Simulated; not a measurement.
# Sn3Lu, r2SCAN: a self-consistent calculation at fixed positions

Program: an electronic-structure code (development build), plane waves with its own PAW datasets. The cell is a known structure type with other elements put in, at an estimated volume. It was generated, and needn't be a real material.

## Input

Lengths are in Å, energies in eV and positions fractional. Keys for the starting density, mixing and convergence are left out.

```yaml
crystal:
  lattice:
    - [4.59875, 0.0, 0.0]
    - [0.0, 4.59875, 0.0]
    - [0.0, 0.0, 4.59875]
  atoms:
    - { symbol: Sn, position: [0.0, 0.5, 0.5] }
    - { symbol: Sn, position: [0.5, 0.0, 0.5] }
    - { symbol: Sn, position: [0.5, 0.5, 0.0] }
    - { symbol: Lu, position: [0.0, 0.0, 0.0] }
kpoints:
  mp_grid: { grid: [4, 4, 4], shift: [0.5, 0.5, 0.5] }
magnetization:
  spin_polarized: false
scf:
  occupations: { method: fermi_dirac }
  lower_state_search: "off"
hamiltonian:
  pseudopotentials: { kind: paw }
  xc: r2scan
basis:
  ecutwfc: 500
```

## Result

- Free energy: -32860.7173 eV per cell, -8215.1793 eV per atom (its zero depends on the PAW datasets)
- Energy extrapolated to zero smearing: -32860.6693 eV per cell
- Valence electrons: 67
- k-points at the start of the run: 4
- Spin: not polarised

Electrons near each atom are the smooth valence density's integral over a sphere (radii in Å: Sn 1.40, Lu 1.40). The spheres may overlap, only waves up to 11 Å⁻¹ are summed, and the values aren't ionic charges.

| Atom | Electrons |
|---|---|
| Sn 1 | 12.29 |
| Sn 2 | 12.29 |
| Sn 3 | 12.29 |
| Lu 4 | 22.81 |

Long-wave Fourier components of the smooth valence density, as its integral over the cell times exp(-iG·r), in electrons:

| h k l | d, Å | Re | Im |
|---|---|---|---|
| 0 0 1 | 4.599 | 9.94 | 0.00 |
| 0 1 0 | 4.599 | 9.94 | 0.00 |
| 1 0 0 | 4.599 | 9.94 | 0.00 |
| 0 1 1 | 3.252 | 9.13 | 0.00 |
| 0 1 -1 | 3.252 | 9.13 | 0.00 |
| 1 0 1 | 3.252 | 9.13 | 0.00 |
| 1 0 -1 | 3.252 | 9.13 | 0.00 |
| 1 1 0 | 3.252 | 9.13 | 0.00 |
| 1 -1 0 | 3.252 | 9.13 | 0.00 |
| 1 1 1 | 2.655 | 37.7 | 0.00 |
| 1 1 -1 | 2.655 | 37.7 | 0.00 |
| 1 -1 1 | 2.655 | 37.7 | 0.00 |
| 1 -1 -1 | 2.655 | 37.7 | 0.00 |
| 0 0 2 | 2.299 | 32.8 | 0.00 |

This state isn't known to be the ground state.
